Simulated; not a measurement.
# Li2Yb2N4, PBE: a self-consistent calculation at fixed positions

Program: an electronic-structure code (development build), plane waves with its own PAW datasets. The cell is a known structure type with other elements put in, at an estimated volume. It was generated, and needn't be a real material.

## Input

Lengths are in Å, energies in eV and positions fractional. Keys for the starting density, mixing and convergence are left out.

```yaml
crystal:
  lattice:
    - [0.0, 4.4293787, 0.0]
    - [4.4293787, 0.0, 0.0]
    - [2.21468884, 2.21468884, -5.57044121]
  atoms:
    - { symbol: Li, position: [0.625, 0.375, 0.25] }
    - { symbol: Li, position: [0.375, 0.625, 0.75] }
    - { symbol: Yb, position: [0.875, 0.125, 0.75], spin: 1.0 }
    - { symbol: Yb, position: [0.125, 0.875, 0.25], spin: -1.0 }
    - { symbol: "N", position: [0.33425, 0.08425, 0.8315] }
    - { symbol: "N", position: [0.08425, 0.33425, 0.3315] }
    - { symbol: "N", position: [0.66575, 0.91575, 0.1685] }
    - { symbol: "N", position: [0.91575, 0.66575, 0.6685] }
kpoints:
  mp_grid: { grid: [5, 5, 3], shift: [0.0, 0.0, 0.5] }
magnetization:
  spin_polarized: true
scf:
  occupations: { method: gaussian, width: 0.0592 }
hamiltonian:
  pseudopotentials: { kind: paw }
  xc: pbe
basis:
  ecutwfc: 420
```

## Result

- Free energy: -29537.1608 eV per cell, -3692.1451 eV per atom (its zero depends on the PAW datasets)
- Energy extrapolated to zero smearing: -29537.1526 eV per cell
- Valence electrons: 74
- k-points at the start of the run: 24
- Spin: collinear
- Total spin moment of the cell: about -1.3 μB

Electrons near each atom are the smooth valence density's integral over a sphere (radii in Å: Li 1.40, Yb 1.40, N 1.02). The spheres may overlap, only waves up to 11 Å⁻¹ are summed, and the values aren't ionic charges. The spin moments are the program's own, from other spheres that don't overlap.

| Atom | Electrons | Spin moment, μB |
|---|---|---|
| Li 1 | 2.83 | -0.01 |
| Li 2 | 2.83 | -0.01 |
| Yb 3 | 22.32 | -0.18 |
| Yb 4 | 22.32 | -0.18 |
| N 5 | 4.65 | -0.21 |
| N 6 | 4.65 | -0.21 |
| N 7 | 4.65 | -0.21 |
| N 8 | 4.65 | -0.21 |

Long-wave Fourier components of the smooth valence density, as its integral over the cell times exp(-iG·r), in electrons:

| h k l | d, Å | Re | Im |
|---|---|---|---|
| 0 1 0 | 4.116 | 26.9 | 0.00 |
| 0 1 1 | 4.116 | 26.9 | 0.00 |
| 1 0 0 | 4.116 | 26.9 | 0.00 |
| 1 0 1 | 4.116 | -26.9 | 0.00 |
| 0 1 2 | 2.846 | -13.3 | 0.00 |
| 0 1 -1 | 2.846 | -13.3 | 0.00 |
| 1 0 2 | 2.846 | -13.3 | 0.00 |
| 1 0 -1 | 2.846 | 13.3 | 0.00 |
| 0 0 2 | 2.785 | -41.5 | 0.00 |
| 1 1 0 | 2.730 | 23.4 | 0.00 |
| 1 1 2 | 2.730 | -23.4 | 0.00 |
| 1 -1 1 | 2.730 | -23.4 | 0.00 |
| 1 -1 -1 | 2.730 | 23.4 | 0.00 |
| 0 2 1 | 2.215 | 38.7 | 0.00 |

This state isn't known to be the ground state.
